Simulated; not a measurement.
# KF3V, PBE: a self-consistent calculation at fixed positions

Program: an electronic-structure code (development build), plane waves with its own PAW datasets. The cell is a known structure type with other elements put in, at an estimated volume. It was generated, and needn't be a real material.

## Input

Lengths are in Å, energies in eV and positions fractional. Keys for the starting density, mixing and convergence are left out.

```yaml
crystal:
  lattice:
    - [4.11934, 0.0, 0.0]
    - [0.0, 4.11934, 0.0]
    - [0.0, 0.0, 4.11934]
  atoms:
    - { symbol: K, position: [0.0, 0.0, 0.0] }
    - { symbol: F, position: [0.5, 0.5, 0.0] }
    - { symbol: F, position: [0.0, 0.5, 0.5] }
    - { symbol: F, position: [0.5, 0.0, 0.5] }
    - { symbol: V, position: [0.5, 0.5, 0.5] }
kpoints:
  mp_grid: { grid: [5, 5, 5], shift: [0.5, 0.5, 0.5] }
magnetization:
  spin_polarized: false
scf:
  occupations: { method: gaussian, width: 0.1772 }
  lower_state_search: "off"
hamiltonian:
  pseudopotentials: { kind: paw }
  xc: pbe
basis:
  ecutwfc: 420
```

## Result

- Free energy: -6878.6399 eV per cell, -1375.7280 eV per atom (its zero depends on the PAW datasets)
- Energy extrapolated to zero smearing: -6878.5820 eV per cell
- Valence electrons: 43
- k-points at the start of the run: 10
- Spin: not polarised

Electrons near each atom are the smooth valence density's integral over a sphere (radii in Å: K 1.40, F 0.96, V 1.40). The spheres may overlap, only waves up to 11 Å⁻¹ are summed, and the values aren't ionic charges.

| Atom | Electrons |
|---|---|
| K 1 | 7.84 |
| F 2 | 6.73 |
| F 3 | 6.73 |
| F 4 | 6.73 |
| V 5 | 12.42 |

Long-wave Fourier components of the smooth valence density, as its integral over the cell times exp(-iG·r), in electrons:

| h k l | d, Å | Re | Im |
|---|---|---|---|
| 0 0 1 | 4.119 | -9.84 | 0.00 |
| 0 1 0 | 4.119 | -9.84 | 0.00 |
| 1 0 0 | 4.119 | -9.84 | 0.00 |
| 0 1 1 | 2.913 | 7.71 | 0.00 |
| 0 1 -1 | 2.913 | 7.71 | 0.00 |
| 1 0 1 | 2.913 | 7.71 | 0.00 |
| 1 0 -1 | 2.913 | 7.71 | 0.00 |
| 1 1 0 | 2.913 | 7.71 | 0.00 |
| 1 -1 0 | 2.913 | 7.71 | 0.00 |
| 1 1 1 | 2.378 | 11.0 | 0.00 |
| 1 1 -1 | 2.378 | 11.0 | 0.00 |
| 1 -1 1 | 2.378 | 11.0 | 0.00 |
| 1 -1 -1 | 2.378 | 11.0 | 0.00 |
| 0 0 2 | 2.060 | 21.4 | 0.00 |

This state isn't known to be the ground state.
